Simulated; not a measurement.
# In2Li2Br4, PBEsol with spin-orbit coupling: a self-consistent calculation at fixed positions

Program: an electronic-structure code (development build), plane waves with its own PAW datasets. The cell is a known structure type with other elements put in, then strained and with its atoms displaced. It was generated, and needn't be a real material.

## Input

Lengths are in Å, energies in eV and positions fractional. Keys for the starting density, mixing and convergence are left out.

```yaml
crystal:
  lattice:
    - [0.007144, 5.351293, -0.01264]
    - [5.379532, 0.007144, -0.006357]
    - [2.700125, 2.692712, -5.740492]
  atoms:
    - { symbol: In, position: [0.032301, 0.98318, 0.033746] }
    - { symbol: In, position: [0.721974, 0.222202, 0.492344] }
    - { symbol: Li, position: [0.521812, 0.518952, 0.938307] }
    - { symbol: Li, position: [0.184984, 0.706204, 0.541046] }
    - { symbol: Br, position: [0.238254, 0.320428, 0.481167] }
    - { symbol: Br, position: [0.023151, 0.570245, 0.975619] }
    - { symbol: Br, position: [0.486812, 0.984572, 0.017176] }
    - { symbol: Br, position: [0.771934, 0.771531, 0.507959] }
kpoints:
  mp_grid: { grid: [4, 4, 3], shift: [0.5, 0.0, 0.5] }
magnetization:
  noncollinear: true
  spin_orbit: true
scf:
  occupations: { method: fermi_dirac }
hamiltonian:
  pseudopotentials: { kind: paw_fr }
  xc: pbesol
basis:
  ecutwfc: 420
```

## Result

- Free energy: -22411.1757 eV per cell, -2801.3970 eV per atom (its zero depends on the PAW datasets)
- Energy extrapolated to zero smearing: -22411.1648 eV per cell
- Valence electrons: 60
- k-points at the start of the run: 24
- Spin: spinor wavefunctions, with every site's spin moment under 0.01 μB

Electrons near each atom are the smooth valence density's integral over a sphere (radii in Å: In 1.40, Li 1.40, Br 1.40). The spheres may overlap, only waves up to 11 Å⁻¹ are summed, and the values aren't ionic charges.

| Atom | Electrons |
|---|---|
| In 1 | 11.81 |
| In 2 | 11.69 |
| Li 3 | 2.65 |
| Li 4 | 2.99 |
| Br 5 | 6.21 |
| Br 6 | 6.27 |
| Br 7 | 6.26 |
| Br 8 | 6.33 |

Long-wave Fourier components of the smooth valence density, as its integral over the cell times exp(-iG·r), in electrons:

| h k l | d, Å | Re | Im |
|---|---|---|---|
| 0 0 1 | 5.731 | -0.40 | -1.38 |
| 0 1 1 | 4.874 | 6.80 | 7.23 |
| 0 1 0 | 4.865 | 8.03 | -3.64 |
| 1 0 1 | 4.858 | 7.26 | -12.2 |
| 1 0 0 | 4.840 | 7.99 | 5.10 |
| 1 1 1 | 3.799 | 0.49 | -7.75 |
| 1 -1 0 | 3.789 | -0.75 | -2.09 |
| 1 1 2 | 3.174 | 5.26 | 3.32 |
| 1 -1 1 | 3.163 | 6.82 | -5.64 |
| 1 1 0 | 3.159 | 6.97 | 5.83 |
| 1 -1 -1 | 3.158 | 6.91 | -3.14 |
| 0 1 2 | 3.118 | 8.60 | -9.42 |
| 1 0 2 | 3.116 | 4.32 | 0.97 |
| 0 1 -1 | 3.111 | 7.82 | 11.4 |

This state isn't known to be the ground state.
